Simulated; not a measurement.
# Mg, r2SCANh: a self-consistent calculation at fixed positions

Program: an electronic-structure code (development build), plane waves with its own PAW datasets. The cell is a known structure type with other elements put in, at an estimated volume. It was generated, and needn't be a real material.

## Input

Lengths are in Å, energies in eV and positions fractional. Keys for the starting density, mixing and convergence are left out.

```yaml
crystal:
  lattice:
    - [0.0, 2.085328, 2.085328]
    - [2.085328, 0.0, 2.085328]
    - [2.085328, 2.085328, 0.0]
  atoms:
    - { symbol: Mg, position: [0.0, 0.0, 0.0] }
kpoints:
  mp_grid: { grid: [5, 5, 5], shift: [0, 0, 0] }
magnetization:
  spin_polarized: false
scf:
  occupations: { method: methfessel_paxton, width: 0.0166 }
hamiltonian:
  pseudopotentials: { kind: paw }
  xc: r2scanh
basis:
  ecutwfc: 500
```

## Result

The hybrid ran on the mesh above. Its free energy and density were then corrected to a 7×7×7 mesh, by adding the change that an r2SCAN run showed between the two meshes.

- Free energy: -1926.1466 eV per cell, -1926.1466 eV per atom (its zero depends on the PAW datasets)
- Valence electrons: 10
- k-points at the start of the run: 10
- Spin: not polarised

Electrons near each atom are the smooth valence density's integral over a sphere (radii in Å: Mg 1.40). The spheres may overlap, only waves up to 11 Å⁻¹ are summed, and the values aren't ionic charges.

| Atom | Electrons |
|---|---|
| Mg 1 | 9.10 |

Long-wave Fourier components of the smooth valence density, as its integral over the cell times exp(-iG·r), in electrons:

| h k l | d, Å | Re | Im |
|---|---|---|---|
| 0 0 1 | 2.408 | 6.35 | 0.00 |
| 0 1 0 | 2.408 | 6.35 | 0.00 |
| 1 0 0 | 2.408 | 6.35 | 0.00 |
| 1 1 1 | 2.408 | 6.35 | 0.00 |
| 0 1 1 | 2.085 | 5.89 | 0.00 |
| 1 0 1 | 2.085 | 5.89 | 0.00 |
| 1 1 0 | 2.085 | 5.89 | 0.00 |
| 0 1 -1 | 1.474 | 4.53 | 0.00 |
| 1 0 -1 | 1.474 | 4.53 | 0.00 |
| 1 1 2 | 1.474 | 4.53 | 0.00 |
| 1 2 1 | 1.474 | 4.53 | 0.00 |
| 1 -1 0 | 1.474 | 4.53 | 0.00 |
| 2 1 1 | 1.474 | 4.53 | 0.00 |
| 0 1 2 | 1.258 | 3.70 | 0.00 |

A later search on this cell and these settings reached a state 13 meV per atom lower, so the state above isn't the ground state.
